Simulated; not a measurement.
# W2Al2B2, a composed functional: a self-consistent calculation at fixed positions

Program: an electronic-structure code (development build), plane waves with its own PAW datasets. The cell is strained, with displaced atoms. It was generated, and needn't be a real material.

## Input

Lengths are in Å, energies in eV and positions fractional. Keys for the starting density, mixing and convergence are left out.

```yaml
crystal:
  lattice:
    - [3.195316, 0.003762, -0.015189]
    - [1.589487, -6.996182, 0.221369]
    - [0.014717, 0.10215, -3.060629]
  atoms:
    - { symbol: W, position: [0.899846, 0.157005, 0.793326], spin: 1.0 }
    - { symbol: W, position: [0.083577, 0.814379, 0.238585], spin: 1.0 }
    - { symbol: Al, position: [0.265458, 0.409593, 0.199504] }
    - { symbol: Al, position: [0.707876, 0.59719, 0.732457] }
    - { symbol: B, position: [0.483874, 0.058578, 0.214224] }
    - { symbol: B, position: [0.511889, 0.922926, 0.708501] }
kpoints:
  mp_grid: { grid: [4, 2, 4], shift: [0, 0, 0] }
magnetization:
  spin_polarized: true
scf:
  occupations: { method: fermi_dirac }
hamiltonian:
  pseudopotentials: { kind: paw }
  xc:
    exchange: pbe
    correlation: pbe
    exx: { coeff: 0.413, omega: 0.191 }
basis:
  ecutwfc: 420
```

## Result

The hybrid ran on the mesh above. Its free energy and density were then corrected to a 6×3×6 mesh, by adding the change that a PBE run showed between the two meshes.

- Free energy: -22162.3754 eV per cell, -3693.7292 eV per atom (its zero depends on the PAW datasets)
- Valence electrons: 40
- k-points at the start of the run: 20
- Spin: collinear
- Total spin moment of the cell: about 0.0 μB

Electrons near each atom are the smooth valence density's integral over a sphere (radii in Å: W 1.40, Al 1.40, B 1.15). The spheres may overlap, only waves up to 11 Å⁻¹ are summed, and the values aren't ionic charges. The spin moments are the program's own, from other spheres that don't overlap.

| Atom | Electrons | Spin moment, μB |
|---|---|---|
| W 1 | 12.90 | 0.00 |
| W 2 | 12.92 | 0.01 |
| Al 3 | 2.56 | 0.00 |
| Al 4 | 2.70 | 0.00 |
| B 5 | 3.49 | 0.00 |
| B 6 | 3.50 | 0.00 |

Long-wave Fourier components of the smooth valence density, as its integral over the cell times exp(-iG·r), in electrons:

| h k l | d, Å | Re | Im |
|---|---|---|---|
| 0 1 0 | 6.987 | 12.6 | 1.40 |
| 0 2 0 | 3.493 | -6.44 | -1.51 |
| 1 0 0 | 3.116 | 9.74 | 0.64 |
| 1 1 0 | 3.114 | 10.1 | 1.70 |
| 0 0 1 | 3.055 | 2.73 | -0.26 |
| 0 1 -1 | 2.870 | -9.40 | -2.43 |
| 0 1 1 | 2.734 | 11.0 | -0.58 |
| 1 -1 0 | 2.637 | -2.70 | 0.17 |
| 1 2 0 | 2.632 | -1.21 | -0.20 |
| 0 2 -1 | 2.379 | -8.10 | -2.89 |
| 0 3 0 | 2.329 | -9.18 | -2.62 |
| 0 2 1 | 2.228 | 5.70 | 0.09 |
| 1 0 1 | 2.208 | -3.69 | 0.15 |
| 1 1 -1 | 2.187 | -3.24 | -0.59 |

This state isn't known to be the ground state.
